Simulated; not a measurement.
# U2Fe2Se6, PBE: a self-consistent calculation at fixed positions

Program: an electronic-structure code (development build), plane waves with its own PAW datasets. The cell matches entry 4317027 of the Crystallography Open Database, at 1.038 times its volume per atom.

## Input

Lengths are in Å, energies in eV and positions fractional. Keys for the starting density, mixing and convergence are left out.

```yaml
crystal:
  lattice:
    - [3.995086, 0.0, 0.0]
    - [1.997543, -6.183438, 0.0]
    - [0.0, 0.0, -9.235061]
  symmetry: { detect: false, time_reversal: true }
  atoms:
    - { symbol: U, position: [0.75579, 0.48842, 0.75], spin: 2.0 }
    - { symbol: U, position: [0.24421, 0.51158, 0.25], spin: 2.0 }
    - { symbol: Fe, position: [0.0, 0.0, 0.0], spin: 4.0 }
    - { symbol: Fe, position: [0.0, 0.0, 0.5], spin: 4.0 }
    - { symbol: Se, position: [0.35775, 0.2845, 0.94392] }
    - { symbol: Se, position: [0.64225, 0.7155, 0.44392] }
    - { symbol: Se, position: [0.64225, 0.7155, 0.05608] }
    - { symbol: Se, position: [0.35775, 0.2845, 0.55608] }
    - { symbol: Se, position: [0.08329, 0.83342, 0.75] }
    - { symbol: Se, position: [0.91671, 0.16658, 0.25] }
kpoints:
  mp_grid: { grid: [5, 3, 2], shift: [0.0, 0.5, 0.5] }
magnetization:
  spin_polarized: true
scf:
  occupations: { method: methfessel_paxton, width: 0.0103 }
hamiltonian:
  pseudopotentials: { kind: paw }
  xc: pbe
basis:
  ecutwfc: 420
```

## Result

- Free energy: -69963.3113 eV per cell, -6996.3311 eV per atom (its zero depends on the PAW datasets)
- Energy extrapolated to zero smearing: -69963.3112 eV per cell
- Valence electrons: 156
- k-points at the start of the run: 15
- Spin: collinear
- Total spin moment of the cell: about 11.3 μB

Electrons near each atom are the smooth valence density's integral over a sphere (radii in Å: U 1.40, Fe 1.40, Se 1.40). The spheres may overlap, only waves up to 11 Å⁻¹ are summed, and the values aren't ionic charges. The spin moments are the program's own, from other spheres that don't overlap.

| Atom | Electrons | Spin moment, μB |
|---|---|---|
| U 1 | 10.81 | 2.11 |
| U 2 | 10.81 | 2.11 |
| Fe 3 | 15.19 | 3.10 |
| Fe 4 | 15.19 | 3.10 |
| Se 5 | 15.05 | -0.01 |
| Se 6 | 15.05 | -0.01 |
| Se 7 | 15.05 | -0.01 |
| Se 8 | 15.05 | -0.01 |
| Se 9 | 15.14 | 0.01 |
| Se 10 | 15.14 | 0.01 |

Long-wave Fourier components of the smooth valence density, as the integral over the cell of the density times exp(-iG·r), in electrons:

| h k l | d, Å | Re | Im |
|---|---|---|---|
| 0 1 0 | 6.183 | 9.42 | 0.00 |
| 0 1 1 | 5.138 | -3.91 | 0.01 |
| 0 1 -1 | 5.138 | 3.91 | 0.01 |
| 0 0 2 | 4.617 | 23.0 | 0.01 |
| 1 0 0 | 3.802 | 16.2 | 0.00 |
| 1 1 0 | 3.802 | 16.2 | 0.00 |
| 0 1 2 | 3.700 | 19.3 | -0.02 |
| 0 1 -2 | 3.700 | 19.3 | 0.02 |
| 1 0 1 | 3.515 | 11.2 | 0.00 |
| 1 0 -1 | 3.515 | -11.2 | 0.00 |
| 1 1 1 | 3.515 | -11.2 | 0.00 |
| 1 1 -1 | 3.515 | 11.2 | 0.00 |
| 0 2 0 | 3.092 | -16.9 | 0.00 |
| 1 0 2 | 2.935 | -17.0 | 0.00 |

A later search on this cell and these settings reached a state 6.6 meV per atom lower, so the state above isn't the ground state. An open f shell has many self-consistent states, and a run often ends in a higher one.
